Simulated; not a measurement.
# H2O4In2Na, a composed functional: a self-consistent calculation at fixed positions

Program: an electronic-structure code (development build), plane waves with its own PAW datasets. The cell is a crystal's, with a point defect. It was generated, and needn't be a real material.

## Input

Lengths are in Å, energies in eV and positions fractional. Keys for the starting density, mixing and convergence are left out.

```yaml
crystal:
  lattice:
    - [5.69488, 0.019796, 0.123333]
    - [0.017162, 4.920135, -0.296215]
    - [0.076673, -0.212418, 3.527908]
  atoms:
    - { symbol: H, position: [0.515022, 0.216072, 0.988834] }
    - { symbol: H, position: [0.021694, 0.790424, 0.485414] }
    - { symbol: O, position: [0.642183, 0.01755, 0.992689] }
    - { symbol: O, position: [0.144308, 0.990461, 0.502199] }
    - { symbol: O, position: [0.373225, 0.483919, 0.985461] }
    - { symbol: O, position: [0.868934, 0.517713, 0.490104] }
    - { symbol: In, position: [0.001379, 0.261188, 0.006387] }
    - { symbol: In, position: [0.496698, 0.739473, 0.489497] }
    - { symbol: Na, position: [0.658171, 0.220424, 0.464988] }
kpoints:
  mp_grid: { grid: [3, 4, 5], shift: [0.0, 0.5, 0.5] }
magnetization:
  spin_polarized: false
scf:
  occupations: { method: fermi_dirac, width: 0.0241 }
  lower_state_search: "off"
hamiltonian:
  pseudopotentials: { kind: paw }
  xc: { exchange: { slater: 0.24, pbe: 0.76 }, correlation: pbe }
total_charge: 2
basis:
  ecutwfc: 420
```

## Result

- Free energy: -14874.2982 eV per cell, -1652.6998 eV per atom (its zero depends on the PAW datasets)
- Energy extrapolated to zero smearing: -14874.2865 eV per cell
- Valence electrons: 59
- k-points at the start of the run: 30
- Spin: not polarised

Electrons near each atom are the smooth valence density's integral over a sphere (radii in Å: H 0.66, O 0.95, In 1.40, Na 1.40). The spheres may overlap, only waves up to 11 Å⁻¹ are summed, and the values aren't ionic charges.

| Atom | Electrons |
|---|---|
| H 1 | 0.66 |
| H 2 | 0.61 |
| O 3 | 5.61 |
| O 4 | 5.49 |
| O 5 | 5.41 |
| O 6 | 5.48 |
| In 7 | 11.17 |
| In 8 | 11.12 |
| Na 9 | 9.51 |

Long-wave Fourier components of the smooth valence density, as its integral over the cell times exp(-iG·r), in electrons:

| h k l | d, Å | Re | Im |
|---|---|---|---|
| 1 0 0 | 5.691 | -4.53 | 6.46 |
| 0 1 0 | 4.893 | 0.41 | -7.84 |
| 1 1 0 | 3.730 | 5.40 | -10.1 |
| 1 -1 0 | 3.690 | -6.81 | 12.0 |
| 0 0 1 | 3.506 | -6.84 | -2.02 |
| 1 0 1 | 3.046 | 7.56 | -4.36 |
| 0 1 -1 | 3.028 | -0.10 | -11.1 |
| 1 0 -1 | 2.928 | 4.21 | -5.00 |
| 2 0 0 | 2.845 | 10.2 | -5.81 |
| 1 -1 1 | 2.708 | 4.77 | 16.1 |
| 0 1 1 | 2.700 | -2.17 | -9.94 |
| 1 1 -1 | 2.639 | -4.70 | 8.64 |
| 1 1 1 | 2.478 | -5.15 | 6.78 |
| 2 1 0 | 2.471 | -8.47 | -13.5 |

This state isn't known to be the ground state.
